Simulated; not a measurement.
# PLiS4Cd, r2SCAN: a self-consistent calculation at fixed positions

Program: an electronic-structure code (development build), plane waves with its own PAW datasets. The cell is a known structure type with other elements put in, at an estimated volume. It was generated, and needn't be a real material.

## Input

Lengths are in Å, energies in eV and positions fractional. Keys for the starting density, mixing and convergence are left out.

```yaml
crystal:
  lattice:
    - [0.0, 5.90634, 0.0]
    - [5.90634, 0.0, 0.0]
    - [2.95317, 2.95317, -4.587758]
  atoms:
    - { symbol: P, position: [0.75, 0.25, 0.5] }
    - { symbol: Li, position: [0.5, 0.5, 0.0] }
    - { symbol: S, position: [0.412, 0.9223, 0.7304] }
    - { symbol: S, position: [0.0777, 0.1424, 0.2696] }
    - { symbol: S, position: [0.8576, 0.3473, 0.7304] }
    - { symbol: S, position: [0.6527, 0.588, 0.2696] }
    - { symbol: Cd, position: [0.0, 0.0, 0.0] }
kpoints:
  mp_grid: { grid: [4, 4, 4], shift: [0.0, 0.0, 0.0] }
magnetization:
  spin_polarized: false
scf:
  occupations: { method: fermi_dirac }
  lower_state_search: "off"
hamiltonian:
  pseudopotentials: { kind: paw }
  xc: r2scan
basis:
  ecutwfc: 500
```

## Result

- Free energy: -12860.5989 eV per cell, -1837.2284 eV per atom (its zero depends on the PAW datasets)
- Energy extrapolated to zero smearing: -12860.5989 eV per cell
- Valence electrons: 52
- k-points at the start of the run: 14
- Spin: not polarised

Electrons near each atom are the smooth valence density's integral over a sphere (radii in Å: P 1.39, Li 1.40, S 1.32, Cd 1.40). The spheres may overlap, only waves up to 11 Å⁻¹ are summed, and the values aren't ionic charges.

| Atom | Electrons |
|---|---|
| P 1 | 5.24 |
| Li 2 | 2.74 |
| S 3 | 5.47 |
| S 4 | 5.47 |
| S 5 | 5.47 |
| S 6 | 5.47 |
| Cd 7 | 18.98 |

Long-wave Fourier components of the smooth valence density, as the integral over the cell of the density times exp(-iG·r), in electrons:

| h k l | d, Å | Re | Im |
|---|---|---|---|
| 0 1 0 | 4.966 | 14.9 | -5.89 |
| 0 1 1 | 4.966 | 14.9 | 5.89 |
| 1 0 0 | 4.966 | 14.9 | 5.89 |
| 1 0 1 | 4.966 | 14.9 | -5.89 |
| 0 0 1 | 4.588 | 13.5 | 0.00 |
| 1 1 1 | 4.176 | 14.8 | 0.00 |
| 1 -1 0 | 4.176 | 14.8 | 0.00 |
| 1 1 0 | 3.088 | 17.3 | -10.5 |
| 1 1 2 | 3.088 | 17.3 | 10.5 |
| 1 -1 1 | 3.088 | 17.3 | -10.5 |
| 1 -1 -1 | 3.088 | 17.3 | 10.5 |
| 0 2 1 | 2.953 | 7.35 | 0.00 |
| 2 0 1 | 2.953 | 7.35 | 0.00 |
| 0 1 2 | 2.716 | 10.5 | -0.05 |

This state isn't known to be the ground state.
